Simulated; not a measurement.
# S2YbSr, PBE: a self-consistent calculation at fixed positions

Program: an electronic-structure code (development build), plane waves with its own PAW datasets. The cell is a known structure type with other elements put in, then strained and with its atoms displaced. It was generated, and needn't be a real material.

## Input

Lengths are in Å, energies in eV and positions fractional. Keys for the starting density, mixing and convergence are left out.

```yaml
crystal:
  lattice:
    - [4.140674, -0.01975, -0.013721]
    - [-2.087441, 3.533188, -0.008318]
    - [-2.099433, 1.154429, 6.981892]
  atoms:
    - { symbol: S, position: [0.302608, 0.779056, 0.781581] }
    - { symbol: S, position: [0.813388, 0.362243, 0.190271] }
    - { symbol: Yb, position: [0.027427, 0.00347, 0.044114] }
    - { symbol: Sr, position: [0.503051, 0.477334, 0.508754] }
kpoints:
  mp_grid: { grid: [5, 5, 3], shift: [0.0, 0.0, 0.0] }
magnetization:
  spin_polarized: false
scf:
  occupations: { method: fermi_dirac }
  lower_state_search: "off"
hamiltonian:
  pseudopotentials: { kind: paw }
  xc: pbe
basis:
  ecutwfc: 420
```

## Result

- Free energy: -19150.7002 eV per cell, -4787.6750 eV per atom (its zero depends on the PAW datasets)
- Energy extrapolated to zero smearing: -19150.6694 eV per cell
- Valence electrons: 46
- k-points at the start of the run: 38
- Spin: not polarised

Electrons near each atom are the smooth valence density's integral over a sphere (radii in Å: S 1.32, Yb 1.40, Sr 1.40). The spheres may overlap, only waves up to 11 Å⁻¹ are summed, and the values aren't ionic charges.

| Atom | Electrons |
|---|---|
| S 1 | 5.33 |
| S 2 | 5.55 |
| Yb 3 | 22.23 |
| Sr 4 | 8.03 |

Long-wave Fourier components of the smooth valence density, as its integral over the cell times exp(-iG·r), in electrons:

| h k l | d, Å | Re | Im |
|---|---|---|---|
| 0 0 1 | 6.980 | 15.8 | -5.23 |
| 1 -1 -1 | 3.534 | 11.9 | 2.87 |
| 1 0 0 | 3.499 | 12.4 | -3.05 |
| 0 0 2 | 3.490 | 14.9 | -11.1 |
| 0 1 0 | 3.479 | 10.8 | -0.39 |
| 1 -1 0 | 3.390 | 16.3 | -4.04 |
| 1 0 -1 | 3.377 | 17.2 | 4.80 |
| 0 1 1 | 3.330 | 15.9 | -2.45 |
| 1 -1 -2 | 2.960 | 24.6 | 5.69 |
| 0 1 -1 | 2.935 | 23.9 | 2.68 |
| 1 0 1 | 2.927 | 24.0 | -8.77 |
| 1 0 -2 | 2.724 | 8.17 | 6.73 |
| 1 -1 1 | 2.721 | 8.00 | -5.91 |
| 0 1 2 | 2.685 | 7.64 | -8.17 |

This state isn't known to be the ground state.
